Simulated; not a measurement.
# TmN, a composed functional: a self-consistent calculation at fixed positions

Program: an electronic-structure code (development build), plane waves with its own PAW datasets. The cell is a known structure type with other elements put in, at an estimated volume. It was generated, and needn't be a real material.

## Input

Lengths are in Å, energies in eV and positions fractional. Keys for the starting density, mixing and convergence are left out.

```yaml
crystal:
  lattice:
    - [0.0, 2.416771, 2.416771]
    - [2.416771, 0.0, 2.416771]
    - [2.416771, 2.416771, 0.0]
  atoms:
    - { symbol: Tm, position: [0.0, 0.0, 0.0] }
    - { symbol: "N", position: [0.5, 0.5, 0.5] }
kpoints:
  mp_grid: { grid: [6, 6, 6], shift: [0.0, 0.0, 0.0] }
magnetization:
  spin_polarized: false
scf:
  occupations: { method: methfessel_paxton, width: 0.0736 }
hamiltonian:
  pseudopotentials: { kind: paw }
  xc: { exchange: r2scan, correlation: pbe }
basis:
  ecutwfc: 500
```

## Result

- Free energy: -13307.6725 eV per cell, -6653.8362 eV per atom (its zero depends on the PAW datasets)
- Energy extrapolated to zero smearing: -13307.6729 eV per cell
- Valence electrons: 28
- k-points at the start of the run: 112 (the crystal's symmetry wasn't imposed)
- Spin: not polarised

Electrons near each atom are the smooth valence density's integral over a sphere (radii in Å: Tm 1.40, N 1.02). The spheres may overlap, only waves up to 11 Å⁻¹ are summed, and the values aren't ionic charges.

| Atom | Electrons |
|---|---|
| Tm 1 | 20.91 |
| N 2 | 4.85 |

Long-wave Fourier components of the smooth valence density, as its integral over the cell times exp(-iG·r), in electrons:

| h k l | d, Å | Re | Im |
|---|---|---|---|
| 0 0 1 | 2.791 | 11.7 | 0.00 |
| 0 1 0 | 2.791 | 11.7 | 0.00 |
| 1 0 0 | 2.791 | 11.7 | 0.00 |
| 1 1 1 | 2.791 | 11.7 | 0.00 |
| 0 1 1 | 2.417 | 16.4 | 0.00 |
| 1 0 1 | 2.417 | 16.4 | 0.00 |
| 1 1 0 | 2.417 | 16.4 | 0.00 |
| 0 1 -1 | 1.709 | 11.1 | 0.00 |
| 1 0 -1 | 1.709 | 11.1 | 0.00 |
| 1 1 2 | 1.709 | 11.1 | 0.00 |
| 1 2 1 | 1.709 | 11.1 | 0.00 |
| 1 -1 0 | 1.709 | 11.1 | 0.00 |
| 2 1 1 | 1.709 | 11.1 | 0.00 |
| 0 1 2 | 1.457 | 6.86 | 0.00 |

This state isn't known to be the ground state.
